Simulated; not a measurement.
# Co3Lu, PBEsol +U with spin-orbit coupling: a self-consistent calculation at fixed positions

Program: an electronic-structure code (development build), plane waves with its own PAW datasets. The cell is a known structure type with other elements put in, at an estimated volume. It was generated, and needn't be a real material.

## Input

Lengths are in Å, energies in eV and positions fractional. Keys for the starting density, mixing and convergence are left out.

```yaml
crystal:
  lattice:
    - [3.87825921, 0.0, 0.0]
    - [0.0, 3.87825921, 0.0]
    - [0.0, 0.0, 3.87825921]
  atoms:
    - { symbol: Co, position: [0.0, 0.5, 0.5], spin: 3, spin_axis: [0.29206, -0.15422, 0.94388] }
    - { symbol: Co, position: [0.5, 0.0, 0.5], spin: 3, spin_axis: [0.29206, -0.15422, 0.94388] }
    - { symbol: Co, position: [0.5, 0.5, 0.0], spin: 3, spin_axis: [0.29206, -0.15422, 0.94388] }
    - { symbol: Lu, position: [0.0, 0.0, 0.0] }
kpoints:
  mp_grid: { grid: [5, 5, 5], shift: [0.0, 0.0, 0.0] }
magnetization:
  noncollinear: true
  spin_orbit: true
scf:
  occupations: { method: cold, width: 0.0529 }
hamiltonian:
  pseudopotentials: { kind: paw_fr }
  xc: pbesol
  hubbard:
    projectors: all-electron-ortho-atomic
    sites: [{ species: Co, l: d, u: 7.64, j: 0.6 }]
basis:
  ecutwfc: 420
```

## Result

- Free energy: -29898.9285 eV per cell, -7474.7321 eV per atom (its zero depends on the PAW datasets)
- Energy extrapolated to zero smearing: -29898.9289 eV per cell
- Valence electrons: 76
- k-points at the start of the run: 63
- Spin: spinor wavefunctions
- Total spin moment of the cell: about (0.1, 0.1, -0.1) μB

Electrons near each atom are the smooth valence density's integral over a sphere (radii in Å: Co 1.39, Lu 1.40). The spheres may overlap, only waves up to 11 Å⁻¹ are summed, and the values aren't ionic charges. The spin moments are the program's own, under a smooth weight round each atom that overlaps its neighbours', so an atom can show some of a neighbour's spin and they needn't add up to the total.

| Atom | Electrons | Spin moment (x, y, z), μB |
|---|---|---|
| Co 1 | 16.61 | 1.55, -0.24, -0.75 |
| Co 2 | 16.61 | -0.70, 1.56, -0.34 |
| Co 3 | 16.61 | -0.77, -1.25, 0.96 |
| Lu 4 | 23.21 | 0.00, 0.00, 0.01 |

Eigenvalues of the Hubbard occupation matrices (spin and orbital together):

- Co 1 3d: 0.02 0.07 0.93 0.93 0.95 0.96 0.96 0.96 0.97 0.98
- Co 2 3d: 0.02 0.07 0.93 0.93 0.95 0.96 0.96 0.96 0.97 0.98
- Co 3 3d: 0.02 0.07 0.93 0.93 0.95 0.96 0.96 0.96 0.97 0.98

Long-wave Fourier components of the smooth valence density, as the integral over the cell of the density times exp(-iG·r), in electrons:

| h k l | d, Å | Re | Im |
|---|---|---|---|
| 0 0 1 | 3.878 | 5.53 | 0.00 |
| 0 1 0 | 3.878 | 5.53 | 0.00 |
| 1 0 0 | 3.878 | 5.53 | 0.00 |
| 0 1 1 | 2.742 | 4.22 | 0.00 |
| 0 1 -1 | 2.742 | 4.22 | 0.00 |
| 1 0 1 | 2.742 | 4.22 | 0.00 |
| 1 0 -1 | 2.742 | 4.22 | 0.00 |
| 1 1 0 | 2.742 | 4.22 | 0.00 |
| 1 -1 0 | 2.742 | 4.22 | 0.00 |
| 1 1 1 | 2.239 | 45.4 | 0.00 |
| 1 1 -1 | 2.239 | 45.4 | 0.00 |
| 1 -1 1 | 2.239 | 45.4 | 0.00 |
| 1 -1 -1 | 2.239 | 45.4 | 0.00 |
| 0 0 2 | 1.939 | 40.1 | 0.00 |

This state isn't known to be the ground state.
